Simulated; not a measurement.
# Ge2La2, r2SCAN: a self-consistent calculation at fixed positions

Program: an electronic-structure code (development build), plane waves with its own PAW datasets. The cell is a known structure type with other elements put in, at an estimated volume, with no exact symmetry. It was generated, and needn't be a real material.

## Input

Lengths are in Å, energies in eV and positions fractional. Keys for the starting density, mixing and convergence are left out.

```yaml
crystal:
  lattice:
    - [-4.33970916, -0.08955437, 0.09356516]
    - [-0.1051296, -5.0615377, -0.01436202]
    - [-0.07659512, 2.54765807, 5.86593365]
  atoms:
    - { symbol: Ge, position: [0.753691, 0.07742, 0.132948] }
    - { symbol: Ge, position: [0.249189, 0.943656, 0.866329] }
    - { symbol: La, position: [0.746203, 0.355112, 0.719602] }
    - { symbol: La, position: [0.236306, 0.656984, 0.269908] }
kpoints:
  mp_grid: { grid: [4, 4, 3], shift: [0.0, 0.5, 0.5] }
magnetization:
  spin_polarized: false
scf:
  occupations: { method: fermi_dirac }
  lower_state_search: "off"
hamiltonian:
  pseudopotentials: { kind: paw }
  xc: r2scan
basis:
  ecutwfc: 500
```

## Result

- Free energy: -21138.1214 eV per cell, -5284.5304 eV per atom (its zero depends on the PAW datasets)
- Energy extrapolated to zero smearing: -21138.0604 eV per cell
- Valence electrons: 50
- k-points at the start of the run: 24
- Spin: not polarised

Electrons near each atom are the smooth valence density's integral over a sphere (radii in Å: Ge 1.40, La 1.40). The spheres may overlap, only waves up to 11 Å⁻¹ are summed, and the values aren't ionic charges.

| Atom | Electrons |
|---|---|
| Ge 1 | 12.86 |
| Ge 2 | 12.86 |
| La 3 | 8.07 |
| La 4 | 8.07 |

Long-wave Fourier components of the smooth valence density, as its integral over the cell times exp(-iG·r), in electrons:

| h k l | d, Å | Re | Im |
|---|---|---|---|
| 0 0 1 | 5.854 | 14.2 | -0.05 |
| 0 1 -1 | 4.655 | 11.9 | -0.79 |
| 0 1 0 | 4.631 | 13.6 | -1.12 |
| 1 0 0 | 4.334 | 0.71 | 0.01 |
| 1 0 1 | 3.558 | 6.04 | -1.00 |
| 1 0 -1 | 3.413 | -5.97 | 0.38 |
| 1 1 0 | 3.256 | 15.6 | -0.53 |
| 1 1 -1 | 3.206 | -14.2 | 0.72 |
| 1 -1 1 | 3.140 | 14.0 | 1.21 |
| 0 1 -2 | 3.101 | 12.6 | -1.12 |
| 1 -1 0 | 3.080 | -14.5 | -1.07 |
| 0 1 1 | 3.079 | 13.2 | -0.42 |
| 0 0 2 | 2.927 | -9.30 | -0.48 |
| 1 1 1 | 2.584 | 19.6 | -1.08 |

This state isn't known to be the ground state.
